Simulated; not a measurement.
# Mn2, PBE: a self-consistent calculation at fixed positions

Program: an electronic-structure code (development build), plane waves with its own PAW datasets. The cell is a known structure type with other elements put in, at an estimated volume. It was generated, and needn't be a real material.

## Input

Lengths are in Å, energies in eV and positions fractional. Keys for the starting density, mixing and convergence are left out.

```yaml
crystal:
  lattice:
    - [3.67159072, 1.83579536, 1.83579536]
    - [1.83579536, 3.67159072, 1.83579536]
    - [1.83579536, 1.83579536, 3.67159072]
  atoms:
    - { symbol: Mn, position: [0.0, 0.0, 0.0], spin: 3.49, spin_axis: [0.17564, 0.26286, -0.94871] }
    - { symbol: Mn, position: [0.5, 0.5, 0.5], spin: 3.49, spin_axis: [-0.70516, 0.70605, 0.06507] }
kpoints:
  mp_grid: { grid: [8, 8, 8], shift: [0.5, 0.5, 0.5] }
magnetization:
  noncollinear: true
  spin_orbit: false
scf:
  occupations: { method: gaussian, width: 0.0312 }
hamiltonian:
  pseudopotentials: { kind: paw }
  xc: pbe
basis:
  ecutwfc: 420
```

## Result

The moments were held by a constraint that the input above leaves out: spin_locking {"lock_directions": true}.

- Free energy: -7797.2044 eV per cell, -3898.6022 eV per atom (its zero depends on the PAW datasets)
- Energy extrapolated to zero smearing: -7797.2034 eV per cell
- Valence electrons: 30
- k-points at the start of the run: 60
- Spin: spinor wavefunctions
- Total spin moment of the cell: about (-0.4, 0.7, -0.7) μB

Electrons near each atom are the smooth valence density's integral over a sphere (radii in Å: Mn 1.40). The spheres may overlap, only waves up to 11 Å⁻¹ are summed, and the values aren't ionic charges. The spin moments are the program's own, under a smooth weight round each atom that overlaps its neighbours', so an atom can show some of a neighbour's spin and they needn't add up to the total.

| Atom | Electrons | Spin moment (x, y, z), μB |
|---|---|---|
| Mn 1 | 14.78 | 0.12, 0.20, -0.68 |
| Mn 2 | 14.78 | -0.50, 0.51, 0.04 |

Long-wave Fourier components of the smooth valence density, as its integral over the cell times exp(-iG·r), in electrons:

| h k l | d, Å | Re | Im |
|---|---|---|---|
| 2 2 2 | 2.120 | 15.7 | 0.00 |
| 1 0 1 | 2.120 | 15.7 | 0.00 |
| 1 1 0 | 2.120 | 15.7 | 0.00 |
| 0 1 1 | 2.120 | 15.7 | 0.00 |
| 1 2 1 | 1.836 | 13.5 | 0.00 |
| 2 1 1 | 1.836 | 13.5 | 0.00 |
| 1 1 2 | 1.836 | 13.5 | 0.00 |
| 1 -1 0 | 1.298 | 8.06 | 0.00 |
| 2 3 3 | 1.298 | 8.06 | 0.00 |
| 3 3 2 | 1.298 | 8.06 | 0.00 |
| 0 1 -1 | 1.298 | 8.06 | 0.00 |
| 1 0 -1 | 1.298 | 8.06 | 0.00 |
| 3 2 3 | 1.298 | 8.06 | 0.00 |
| 4 3 3 | 1.107 | 5.50 | 0.00 |
